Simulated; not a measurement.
# Y2O4Cu2, PBEsol: a self-consistent calculation at fixed positions

Program: an electronic-structure code (development build), plane waves with its own PAW datasets. The cell is strained, with displaced atoms. It was generated, and needn't be a real material.

## Input

Lengths are in Å, energies in eV and positions fractional. Keys for the starting density, mixing and convergence are left out.

```yaml
crystal:
  lattice:
    - [1.820484, 3.109717, 0.024249]
    - [-1.82144, 3.11027, 0.019172]
    - [0.016362, 0.080782, 11.810042]
  atoms:
    - { symbol: "Y", position: [0.983783, 0.96803, 0.010629] }
    - { symbol: "Y", position: [0.994564, 0.022524, 0.5021] }
    - { symbol: O, position: [0.41536, 0.299799, 0.095906] }
    - { symbol: O, position: [0.660904, 0.740581, 0.579772] }
    - { symbol: O, position: [0.316699, 0.329452, 0.397081] }
    - { symbol: O, position: [0.619841, 0.731299, 0.922235] }
    - { symbol: Cu, position: [0.390476, 0.297617, 0.239566] }
    - { symbol: Cu, position: [0.694746, 0.641925, 0.751766] }
kpoints:
  mp_grid: { grid: [6, 6, 2], shift: [0.5, 0.5, 0.0] }
magnetization:
  spin_polarized: false
scf:
  occupations: { method: cold, width: 0.0191 }
  lower_state_search: "off"
hamiltonian:
  pseudopotentials: { kind: paw }
  xc: pbesol
basis:
  ecutwfc: 420
```

## Result

- Free energy: -23018.1906 eV per cell, -2877.2738 eV per atom (its zero depends on the PAW datasets)
- Energy extrapolated to zero smearing: -23018.1906 eV per cell
- Valence electrons: 84
- k-points at the start of the run: 36
- Spin: not polarised

Electrons near each atom are the smooth valence density's integral over a sphere (radii in Å: Y 1.40, O 0.95, Cu 1.40). The spheres may overlap, only waves up to 11 Å⁻¹ are summed, and the values aren't ionic charges.

| Atom | Electrons |
|---|---|
| Y 1 | 9.11 |
| Y 2 | 8.96 |
| O 3 | 5.80 |
| O 4 | 5.67 |
| O 5 | 5.63 |
| O 6 | 5.65 |
| Cu 7 | 19.28 |
| Cu 8 | 18.28 |

Long-wave Fourier components of the smooth valence density, as the integral over the cell of the density times exp(-iG·r), in electrons:

| h k l | d, Å | Re | Im |
|---|---|---|---|
| 0 0 1 | 11.809 | 1.59 | -1.87 |
| 0 0 2 | 5.905 | -7.91 | -3.12 |
| 0 0 3 | 3.936 | -2.93 | -0.93 |
| 0 1 0 | 3.143 | -7.25 | -1.51 |
| 1 0 0 | 3.142 | -17.3 | 5.80 |
| 1 1 0 | 3.110 | -13.0 | 3.86 |
| 1 0 1 | 3.044 | -33.5 | 7.29 |
| 0 1 1 | 3.041 | -34.4 | -2.76 |
| 0 1 -1 | 3.034 | 34.3 | 4.06 |
| 1 0 -1 | 3.030 | 26.6 | -5.91 |
| 1 1 1 | 3.018 | 35.2 | -0.38 |
| 1 1 -1 | 2.997 | -31.9 | 5.89 |
| 0 0 4 | 2.952 | 28.0 | 0.94 |
| 1 0 2 | 2.785 | 21.3 | -0.33 |

This state isn't known to be the ground state.
